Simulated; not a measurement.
# Au4Ca2, r2SCANh: a self-consistent calculation at fixed positions

Program: an electronic-structure code (development build), plane waves with its own PAW datasets. The cell is a known structure type with other elements put in, at an estimated volume. It was generated, and needn't be a real material.

## Input

Lengths are in Å, energies in eV and positions fractional. Keys for the starting density, mixing and convergence are left out.

```yaml
crystal:
  lattice:
    - [5.921066, 0.0, 0.0]
    - [0.0, 6.179169, 0.0]
    - [0.0, 0.0, 3.90481]
  atoms:
    - { symbol: Au, position: [0.275, 0.325, 0.0] }
    - { symbol: Au, position: [0.725, 0.675, 0.0] }
    - { symbol: Au, position: [0.775, 0.175, 0.5] }
    - { symbol: Au, position: [0.225, 0.825, 0.5] }
    - { symbol: Ca, position: [0.0, 0.0, 0.0] }
    - { symbol: Ca, position: [0.5, 0.5, 0.5] }
kpoints:
  mp_grid: { grid: [2, 2, 3], shift: [0, 0, 0] }
magnetization:
  spin_polarized: false
scf:
  occupations: { method: fermi_dirac }
hamiltonian:
  pseudopotentials: { kind: paw }
  xc: r2scanh
basis:
  ecutwfc: 500
```

## Result

The hybrid ran on the mesh above. Its free energy and density were then corrected to a 3×3×5 mesh, by adding the change that an r2SCAN run showed between the two meshes.

- Free energy: -56290.5967 eV per cell, -9381.7661 eV per atom (its zero depends on the PAW datasets)
- Valence electrons: 96
- k-points at the start of the run: 8
- Spin: not polarised

Electrons near each atom are the smooth valence density's integral over a sphere (radii in Å: Au 1.40, Ca 1.40). The spheres may overlap, only waves up to 11 Å⁻¹ are summed, and the values aren't ionic charges.

| Atom | Electrons |
|---|---|
| Au 1 | 17.97 |
| Au 2 | 17.97 |
| Au 3 | 17.97 |
| Au 4 | 17.97 |
| Ca 5 | 8.99 |
| Ca 6 | 8.99 |

Long-wave Fourier components of the smooth valence density, as its integral over the cell times exp(-iG·r), in electrons:

| h k l | d, Å | Re | Im |
|---|---|---|---|
| 1 1 0 | 4.275 | 18.5 | 0.00 |
| 1 -1 0 | 4.275 | 18.5 | 0.00 |
| 0 1 1 | 3.301 | -11.0 | 0.00 |
| 0 1 -1 | 3.301 | -11.0 | 0.00 |
| 1 0 1 | 3.260 | 3.98 | 0.00 |
| 1 0 -1 | 3.260 | 3.98 | 0.00 |
| 0 2 0 | 3.090 | -16.8 | 0.00 |
| 2 0 0 | 2.961 | -33.0 | 0.00 |
| 1 1 1 | 2.883 | -40.0 | 0.00 |
| 1 1 -1 | 2.883 | -40.0 | 0.00 |
| 1 -1 1 | 2.883 | 40.0 | 0.00 |
| 1 -1 -1 | 2.883 | 40.0 | 0.00 |
| 1 2 0 | 2.739 | 34.5 | 0.00 |
| 1 -2 0 | 2.739 | -34.5 | 0.00 |

This state isn't known to be the ground state.
